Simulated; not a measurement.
# Ba2Mn2O6, PBEsol +U: a self-consistent calculation at fixed positions

Program: an electronic-structure code (development build), plane waves with its own PAW datasets. The cell is a known structure type with other elements put in, at an estimated volume. It was generated, and needn't be a real material.

## Input

Lengths are in Å, energies in eV and positions fractional. Keys for the starting density, mixing and convergence are left out.

```yaml
crystal:
  lattice:
    - [8.05021426, 0.0, 0.0]
    - [0.0, 4.02510713, 0.0]
    - [0.0, 0.0, 4.04342245]
  atoms:
    - { symbol: Ba, position: [0.0, 0.0, 0.0] }
    - { symbol: Ba, position: [0.5, 0.0, 0.0] }
    - { symbol: Mn, position: [0.25, 0.5, 0.5], spin: 4.5 }
    - { symbol: Mn, position: [0.75, 0.5, 0.5], spin: 4.5 }
    - { symbol: O, position: [0.25, 0.5, 0.0] }
    - { symbol: O, position: [0.75, 0.5, 0.0] }
    - { symbol: O, position: [0.25, 0.0, 0.5] }
    - { symbol: O, position: [0.75, 0.0, 0.5] }
    - { symbol: O, position: [0.0, 0.5, 0.5] }
    - { symbol: O, position: [0.5, 0.5, 0.5] }
kpoints:
  mp_grid: { grid: [3, 5, 5], shift: [0.0, 0.5, 0.0] }
magnetization:
  spin_polarized: true
scf:
  occupations: { method: fermi_dirac }
  lower_state_search: full
hamiltonian:
  pseudopotentials: { kind: paw }
  xc: pbesol
  hubbard:
    projectors: all-electron-ortho-atomic
    sites:
      - { species: Mn, l: d, u_eff: 3.08 }
      - { species: O, l: p, u_eff: 0.0 }
    v: [{ species: [Mn, O], l: [d, p], v: 1.54, r_cut: 2.415 }]
basis:
  ecutwfc: 420
```

## Result

- Free energy: -22833.3099 eV per cell, -2283.3310 eV per atom (its zero depends on the PAW datasets)
- Energy extrapolated to zero smearing: -22833.2624 eV per cell
- Valence electrons: 86
- k-points at the start of the run: 38 (the crystal's symmetry wasn't imposed)
- Spin: collinear
- Total spin moment of the cell: about 0.0 μB

Electrons near each atom are the smooth valence density's integral over a sphere (radii in Å: Ba 1.40, Mn 1.40, O 0.95). The spheres may overlap, only waves up to 11 Å⁻¹ are summed, and the values aren't ionic charges. The spin moments are the program's own, from other spheres that don't overlap.

| Atom | Electrons | Spin moment, μB |
|---|---|---|
| Ba 1 | 7.41 | 0.00 |
| Ba 2 | 7.41 | 0.00 |
| Mn 3 | 14.82 | -2.65 |
| Mn 4 | 14.82 | 2.65 |
| O 5 | 5.59 | -0.04 |
| O 6 | 5.59 | 0.04 |
| O 7 | 5.59 | -0.05 |
| O 8 | 5.59 | 0.05 |
| O 9 | 5.59 | 0.00 |
| O 10 | 5.59 | 0.00 |

Long-wave Fourier components of the smooth valence density, as its integral over the cell times exp(-iG·r), in electrons:

| h k l | d, Å | Re | Im |
|---|---|---|---|
| 0 0 1 | 4.043 | -23.1 | 0.00 |
| 0 1 0 | 4.025 | -23.1 | 0.00 |
| 2 0 0 | 4.025 | -23.2 | 0.00 |
| 0 1 1 | 2.853 | 17.2 | 0.00 |
| 0 1 -1 | 2.853 | 17.2 | 0.00 |
| 2 0 1 | 2.853 | 17.3 | 0.00 |
| 2 0 -1 | 2.853 | 17.3 | 0.00 |
| 2 1 0 | 2.846 | 17.2 | 0.00 |
| 2 -1 0 | 2.846 | 17.2 | 0.00 |
| 2 1 1 | 2.327 | 8.18 | 0.00 |
| 2 1 -1 | 2.327 | 8.18 | 0.00 |
| 2 -1 1 | 2.327 | 8.18 | 0.00 |
| 2 -1 -1 | 2.327 | 8.18 | 0.00 |
| 0 0 2 | 2.022 | 35.1 | 0.00 |

This state isn't known to be the ground state.
